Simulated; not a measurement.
# Pt2Ba2Eu2Ru3Si5, r2SCAN: a self-consistent calculation at fixed positions

Program: an electronic-structure code (development build), plane waves with its own PAW datasets. The cell is a stack of two films. It was generated, and needn't be a real material.

## Input

Lengths are in Å, energies in eV and positions fractional. Keys for the starting density, mixing and convergence are left out.

```yaml
crystal:
  lattice:
    - [7.732116, 0.018514, 0.000175]
    - [1.561081, -5.638749, 0.0062]
    - [0.0002, -0.009723, 8.757238]
  atoms:
    - { symbol: Pt, position: [0.229738, 0.785075, 0.240324] }
    - { symbol: Pt, position: [0.930482, 0.932658, 0.06782] }
    - { symbol: Ba, position: [0.518727, 0.133315, 0.216782] }
    - { symbol: Ba, position: [0.949933, 0.423701, 0.272354] }
    - { symbol: Eu, position: [0.187617, 0.644132, 0.609387] }
    - { symbol: Eu, position: [0.681754, 0.689801, 0.787968] }
    - { symbol: Ru, position: [0.38693, 0.105164, 0.512289] }
    - { symbol: Ru, position: [0.478495, 0.212522, 0.906236] }
    - { symbol: Si, position: [0.782848, 0.173714, 0.839281] }
    - { symbol: Si, position: [0.014265, 0.032415, 0.868063] }
    - { symbol: Ru, position: [0.959553, 0.216785, 0.58577] }
    - { symbol: Si, position: [0.502992, 0.773178, 0.438345] }
    - { symbol: Si, position: [0.229051, 0.108926, 0.777858] }
    - { symbol: Si, position: [0.641524, 0.22072, 0.61837] }
kpoints:
  mp_grid: { grid: [3, 3, 2], shift: [0.0, 0.0, 0.5] }
magnetization:
  spin_polarized: false
scf:
  occupations: { method: fermi_dirac, width: 0.022 }
  lower_state_search: standard
hamiltonian:
  pseudopotentials: { kind: paw }
  xc: r2scan
basis:
  ecutwfc: 500
```

## Result

- Free energy: -75408.9216 eV per cell, -5386.3515 eV per atom (its zero depends on the PAW datasets)
- Energy extrapolated to zero smearing: -75408.9038 eV per cell
- Valence electrons: 158
- k-points at the start of the run: 9
- Spin: not polarised

Electrons near each atom are the smooth valence density's integral over a sphere (radii in Å: Pt 1.40, Ba 1.40, Eu 1.40, Ru 1.40, Si 1.40). The spheres may overlap, only waves up to 11 Å⁻¹ are summed, and the values aren't ionic charges.

| Atom | Electrons |
|---|---|
| Pt 1 | 16.79 |
| Pt 2 | 17.28 |
| Ba 3 | 7.51 |
| Ba 4 | 7.36 |
| Eu 5 | 14.62 |
| Eu 6 | 14.63 |
| Ru 7 | 15.45 |
| Ru 8 | 15.12 |
| Si 9 | 4.39 |
| Si 10 | 5.16 |
| Ru 11 | 15.06 |
| Si 12 | 3.84 |
| Si 13 | 3.69 |
| Si 14 | 3.48 |

Long-wave Fourier components of the smooth valence density, as its integral over the cell times exp(-iG·r), in electrons:

| h k l | d, Å | Re | Im |
|---|---|---|---|
| 0 0 1 | 8.757 | -7.71 | 11.4 |
| 1 0 0 | 7.457 | 3.73 | -11.9 |
| 1 0 -1 | 5.679 | 13.9 | 30.0 |
| 1 0 1 | 5.676 | -16.1 | 12.9 |
| 0 1 0 | 5.643 | 26.7 | -3.29 |
| 1 1 0 | 5.211 | 6.60 | 9.67 |
| 0 1 1 | 4.748 | 22.8 | -1.58 |
| 0 1 -1 | 4.738 | -0.99 | 15.4 |
| 1 1 1 | 4.482 | 13.0 | 8.92 |
| 1 1 -1 | 4.475 | 3.24 | 33.8 |
| 0 0 2 | 4.379 | -2.23 | -16.5 |
| 1 -1 0 | 4.017 | -12.3 | -13.7 |
| 1 0 -2 | 3.777 | 10.7 | 27.0 |
| 1 0 2 | 3.775 | -7.81 | -31.7 |

This state isn't known to be the ground state.
